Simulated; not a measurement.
# Eu2S2, r2SCAN +U: a self-consistent calculation at fixed positions

Program: an electronic-structure code (development build), plane waves with its own PAW datasets. The cell matches entry 1010444 of the Crystallography Open Database, at 1.011 times its volume per atom.

## Input

Lengths are in Å, energies in eV and positions fractional. Keys for the starting density, mixing and convergence are left out.

```yaml
crystal:
  lattice:
    - [0.0, 2.98931658, 2.98931658]
    - [2.98931658, 0.0, 2.98931658]
    - [5.97863316, 5.97863316, 0.0]
  atoms:
    - { symbol: Eu, position: [0.0, 0.0, 0.0] }
    - { symbol: Eu, position: [0.0, 0.0, 0.5] }
    - { symbol: S, position: [0.5, 0.5, 0.25] }
    - { symbol: S, position: [0.5, 0.5, 0.75] }
kpoints:
  mp_grid: { grid: [5, 5, 3], shift: [0.0, 0.0, 0.5] }
magnetization:
  spin_polarized: true
scf:
  occupations: { method: fermi_dirac }
hamiltonian:
  pseudopotentials: { kind: paw }
  xc: r2scan
  hubbard:
    projectors: all-electron-ortho-atomic
    sites: [{ species: Eu, l: f, u_eff: 4.48 }]
basis:
  ecutwfc: 500
```

## Result

- Free energy: -19381.4445 eV per cell, -4845.3611 eV per atom (its zero depends on the PAW datasets)
- Energy extrapolated to zero smearing: -19381.4436 eV per cell
- Valence electrons: 46
- k-points at the start of the run: 24
- Spin: collinear
- Total spin moment of the cell: about 14.0 μB

Electrons near each atom are the smooth valence density's integral over a sphere (radii in Å: Eu 1.40, S 1.32). The spheres may overlap, only waves up to 11 Å⁻¹ are summed, and the values aren't ionic charges. The spin moments are the program's own, from other spheres that don't overlap.

| Atom | Electrons | Spin moment, μB |
|---|---|---|
| Eu 1 | 14.84 | 6.90 |
| Eu 2 | 14.84 | 6.90 |
| S 3 | 5.40 | -0.07 |
| S 4 | 5.40 | -0.07 |

Long-wave Fourier components of the smooth valence density, as its integral over the cell times exp(-iG·r), in electrons:

| h k l | d, Å | Re | Im |
|---|---|---|---|
| 0 0 2 | 3.452 | 15.2 | 0.00 |
| 0 1 0 | 3.452 | 15.2 | 0.00 |
| 1 0 0 | 3.452 | 15.2 | 0.00 |
| 1 1 2 | 3.452 | 15.2 | 0.00 |
| 0 1 2 | 2.989 | 25.0 | 0.00 |
| 1 0 2 | 2.989 | 25.0 | 0.00 |
| 1 1 0 | 2.989 | 25.0 | 0.00 |
| 0 1 -2 | 2.114 | 15.2 | 0.00 |
| 1 0 -2 | 2.114 | 15.2 | 0.00 |
| 1 1 4 | 2.114 | 15.2 | 0.00 |
| 1 -1 0 | 2.114 | 15.2 | 0.00 |
| 1 2 2 | 2.114 | 15.2 | 0.00 |
| 2 1 2 | 2.114 | 15.2 | 0.00 |
| 0 1 4 | 1.803 | 9.45 | 0.00 |

This state isn't known to be the ground state.
